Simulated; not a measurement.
# Mn2F4, HSE06: a self-consistent calculation at fixed positions

Program: an electronic-structure code (development build), plane waves with its own PAW datasets. The cell is strained, with displaced atoms. It was generated, and needn't be a real material.

## Input

Lengths are in Å, energies in eV and positions fractional. Keys for the starting density, mixing and convergence are left out.

```yaml
crystal:
  lattice:
    - [4.848835, -0.13707, -0.006343]
    - [-0.13707, 4.771607, -0.013377]
    - [-0.004309, -0.009087, 3.304569]
  atoms:
    - { symbol: Mn, position: [0.982082, 0.010409, 0.979987], spin: 4.5 }
    - { symbol: Mn, position: [0.529485, 0.468999, 0.46359], spin: 4.5 }
    - { symbol: F, position: [0.303889, 0.373982, 0.034064] }
    - { symbol: F, position: [0.208298, 0.818309, 0.521309] }
    - { symbol: F, position: [0.686337, 0.716603, 0.988313] }
    - { symbol: F, position: [0.762519, 0.145946, 0.510346] }
kpoints:
  mp_grid: { grid: [2, 2, 3], shift: [0, 0, 0] }
magnetization:
  spin_polarized: true
scf:
  occupations: { method: fermi_dirac }
  lower_state_search: full
hamiltonian:
  pseudopotentials: { kind: paw }
  xc: hse06
basis:
  ecutwfc: 420
```

## Result

The hybrid ran on the mesh above. Its free energy and density were then corrected to a 4×4×5 mesh, by adding the change that a PBE run showed between the two meshes.

- Free energy: -11033.5460 eV per cell, -1838.9243 eV per atom (its zero depends on the PAW datasets)
- Valence electrons: 58
- k-points at the start of the run: 8
- Spin: collinear
- Total spin moment of the cell: about 0.0 μB

Electrons near each atom are the smooth valence density's integral over a sphere (radii in Å: Mn 1.40, F 0.96). The spheres may overlap, only waves up to 11 Å⁻¹ are summed, and the values aren't ionic charges. The spin moments are the program's own, from other spheres that don't overlap.

| Atom | Electrons | Spin moment, μB |
|---|---|---|
| Mn 1 | 14.17 | -4.08 |
| Mn 2 | 14.46 | 3.90 |
| F 3 | 6.82 | 0.06 |
| F 4 | 6.74 | -0.04 |
| F 5 | 6.81 | 0.01 |
| F 6 | 6.81 | -0.01 |

Long-wave Fourier components of the smooth valence density, as its integral over the cell times exp(-iG·r), in electrons:

| h k l | d, Å | Re | Im |
|---|---|---|---|
| 1 0 0 | 4.843 | -2.37 | 3.69 |
| 0 1 0 | 4.766 | 0.97 | -0.66 |
| 1 -1 0 | 3.498 | 23.5 | 1.64 |
| 0 0 1 | 3.304 | 0.10 | -0.76 |
| 1 1 0 | 3.304 | 25.0 | 4.70 |
| 1 0 -1 | 2.733 | 14.3 | -4.71 |
| 1 0 1 | 2.726 | 12.7 | 2.96 |
| 0 1 -1 | 2.723 | 10.9 | -2.49 |
| 0 1 1 | 2.708 | 7.05 | 6.69 |
| 2 0 0 | 2.421 | 1.23 | -3.34 |
| 1 -1 1 | 2.405 | 16.4 | 5.47 |
| 1 -1 -1 | 2.400 | 17.2 | 9.66 |
| 0 2 0 | 2.383 | 8.39 | 4.05 |
| 1 1 -1 | 2.343 | -15.2 | -0.13 |

This state isn't known to be the ground state.
